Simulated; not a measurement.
# NbF6Cs2, PBE: a self-consistent calculation at fixed positions

Program: an electronic-structure code (development build), plane waves with its own PAW datasets. The cell is a known structure type with other elements put in, then strained and with its atoms displaced. It was generated, and needn't be a real material.

## Input

Lengths are in Å, energies in eV and positions fractional. Keys for the starting density, mixing and convergence are left out.

```yaml
crystal:
  lattice:
    - [3.041059, 5.337193, 0.034818]
    - [-3.084116, 5.362052, 0.00916]
    - [0.020289, 0.020078, 4.86153]
  atoms:
    - { symbol: Nb, position: [0.020636, 0.991227, 0.036955] }
    - { symbol: F, position: [0.149354, 0.700916, 0.245498] }
    - { symbol: F, position: [0.177885, 0.133472, 0.205831] }
    - { symbol: F, position: [0.629557, 0.206453, 0.174808] }
    - { symbol: F, position: [0.832341, 0.306063, 0.80507] }
    - { symbol: F, position: [0.269615, 0.873896, 0.771422] }
    - { symbol: F, position: [0.82667, 0.824461, 0.829083] }
    - { symbol: Cs, position: [0.298131, 0.360123, 0.680498] }
    - { symbol: Cs, position: [0.702351, 0.682351, 0.305171] }
kpoints:
  mp_grid: { grid: [4, 4, 4], shift: [0.5, 0.0, 0.0] }
magnetization:
  spin_polarized: false
scf:
  occupations: { method: fermi_dirac }
  lower_state_search: "off"
hamiltonian:
  pseudopotentials: { kind: paw }
  xc: pbe
basis:
  ecutwfc: 420
```

## Result

- Free energy: -20752.4166 eV per cell, -2305.8241 eV per atom (its zero depends on the PAW datasets)
- Energy extrapolated to zero smearing: -20752.2934 eV per cell
- Valence electrons: 73
- k-points at the start of the run: 32
- Spin: not polarised

Electrons near each atom are the smooth valence density's integral over a sphere (radii in Å: Nb 1.40, F 0.96, Cs 1.40). The spheres may overlap, only waves up to 11 Å⁻¹ are summed, and the values aren't ionic charges.

| Atom | Electrons |
|---|---|
| Nb 1 | 12.36 |
| F 2 | 6.79 |
| F 3 | 6.81 |
| F 4 | 6.69 |
| F 5 | 6.72 |
| F 6 | 6.78 |
| F 7 | 6.71 |
| Cs 8 | 6.72 |
| Cs 9 | 6.73 |

Long-wave Fourier components of the smooth valence density, as its integral over the cell times exp(-iG·r), in electrons:

| h k l | d, Å | Re | Im |
|---|---|---|---|
| 1 1 0 | 5.349 | 11.3 | 0.46 |
| 0 1 0 | 5.334 | 13.0 | 0.75 |
| 1 0 0 | 5.297 | 13.9 | -2.46 |
| 0 0 1 | 4.861 | 16.0 | -2.53 |
| 1 1 1 | 3.613 | 13.6 | -0.82 |
| 1 0 1 | 3.602 | 6.94 | 3.69 |
| 0 1 -1 | 3.599 | 13.1 | -0.49 |
| 0 1 1 | 3.587 | 11.3 | -3.43 |
| 1 1 -1 | 3.583 | 7.67 | 0.87 |
| 1 0 -1 | 3.561 | 12.4 | 2.75 |
| 1 2 0 | 3.093 | 2.53 | -6.80 |
| 2 1 0 | 3.071 | 2.18 | -6.42 |
| 1 -1 0 | 3.062 | 3.51 | -8.94 |
| 2 2 0 | 2.675 | -6.24 | -2.68 |

This state isn't known to be the ground state.
